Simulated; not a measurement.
# Ag4Co4Dy4, PBE +U: a self-consistent calculation at fixed positions

Program: an electronic-structure code (development build), plane waves with its own PAW datasets. The cell is a known structure type with other elements put in, at an estimated volume. It was generated, and needn't be a real material.

## Input

Lengths are in Å, energies in eV and positions fractional. Keys for the starting density, mixing and convergence are left out.

```yaml
crystal:
  lattice:
    - [4.3667579, 0.0, 0.0]
    - [-4.3667569, 7.5634518, 0.0]
    - [0.0, 0.0, 6.84806062]
  atoms:
    - { symbol: Ag, position: [0.6667, 0.16665, 0.30797] }
    - { symbol: Ag, position: [0.6667, 0.66665, 0.30797] }
    - { symbol: Ag, position: [0.3334, 0.33335, 0.80797] }
    - { symbol: Ag, position: [0.3334, 0.83335, 0.80797] }
    - { symbol: Co, position: [0.6667, 0.16665, 0.72] }
    - { symbol: Co, position: [0.6667, 0.66665, 0.72] }
    - { symbol: Co, position: [0.3334, 0.33335, 0.22] }
    - { symbol: Co, position: [0.3334, 0.83335, 0.22] }
    - { symbol: Dy, position: [0.0, 0.0, 0.0] }
    - { symbol: Dy, position: [0.0, 0.5, 0.0] }
    - { symbol: Dy, position: [0.0, 0.0, 0.5] }
    - { symbol: Dy, position: [0.0, 0.5, 0.5] }
kpoints:
  mp_grid: { grid: [5, 3, 3], shift: [0.0, 0.5, 0.0] }
magnetization:
  spin_polarized: true
scf:
  occupations: { method: fermi_dirac }
hamiltonian:
  pseudopotentials: { kind: paw }
  xc: pbe
  hubbard:
    projectors: atomic
    sites:
      - { species: Co, l: d, u_eff: 2.27 }
      - { species: Dy, l: f, u_eff: 3.54 }
basis:
  ecutwfc: 420
```

## Result

- Free energy: -93280.0309 eV per cell, -7773.3359 eV per atom (its zero depends on the PAW datasets)
- Energy extrapolated to zero smearing: -93279.8552 eV per cell
- Valence electrons: 224
- k-points at the start of the run: 23 (the crystal's symmetry wasn't imposed)
- Spin: collinear

Electrons near each atom are the smooth valence density's integral over a sphere (radii in Å: Ag 1.40, Co 1.39, Dy 1.40). The spheres may overlap, only waves up to 11 Å⁻¹ are summed, and the values aren't ionic charges. The spin moments are the program's own, from other spheres that don't overlap.

| Atom | Electrons | Spin moment, μB |
|---|---|---|
| Ag 1 | 18.35 | 0.00 |
| Ag 2 | 18.35 | 0.00 |
| Ag 3 | 18.35 | 0.00 |
| Ag 4 | 18.35 | 0.00 |
| Co 5 | 16.51 | 1.68 |
| Co 6 | 16.51 | 1.68 |
| Co 7 | 16.51 | 1.68 |
| Co 8 | 16.51 | 1.68 |
| Dy 9 | 17.82 | -5.09 |
| Dy 10 | 17.82 | -5.09 |
| Dy 11 | 17.82 | -5.09 |
| Dy 12 | 17.82 | -5.09 |

Long-wave Fourier components of the smooth valence density, as its integral over the cell times exp(-iG·r), in electrons:

| h k l | d, Å | Re | Im |
|---|---|---|---|
| 0 2 0 | 3.782 | 0.92 | 0.00 |
| 1 0 0 | 3.782 | 0.90 | 0.02 |
| 1 -2 0 | 3.782 | 0.94 | 0.02 |
| 0 0 2 | 3.424 | -36.3 | 16.9 |
| 0 2 1 | 3.311 | 1.28 | 25.3 |
| 0 2 -1 | 3.311 | -1.28 | 25.3 |
| 1 0 1 | 3.311 | -1.30 | -25.3 |
| 1 0 -1 | 3.311 | 1.29 | -25.3 |
| 1 -2 1 | 3.311 | 1.34 | 25.3 |
| 1 -2 -1 | 3.311 | -1.33 | 25.3 |
| 0 2 2 | 2.538 | 81.2 | -6.12 |
| 0 2 -2 | 2.538 | 81.2 | 6.12 |
| 1 0 2 | 2.538 | 81.2 | -6.12 |
| 1 0 -2 | 2.538 | 81.2 | 6.10 |

This state isn't known to be the ground state. An open f shell has many self-consistent states, and a run often ends in a higher one.
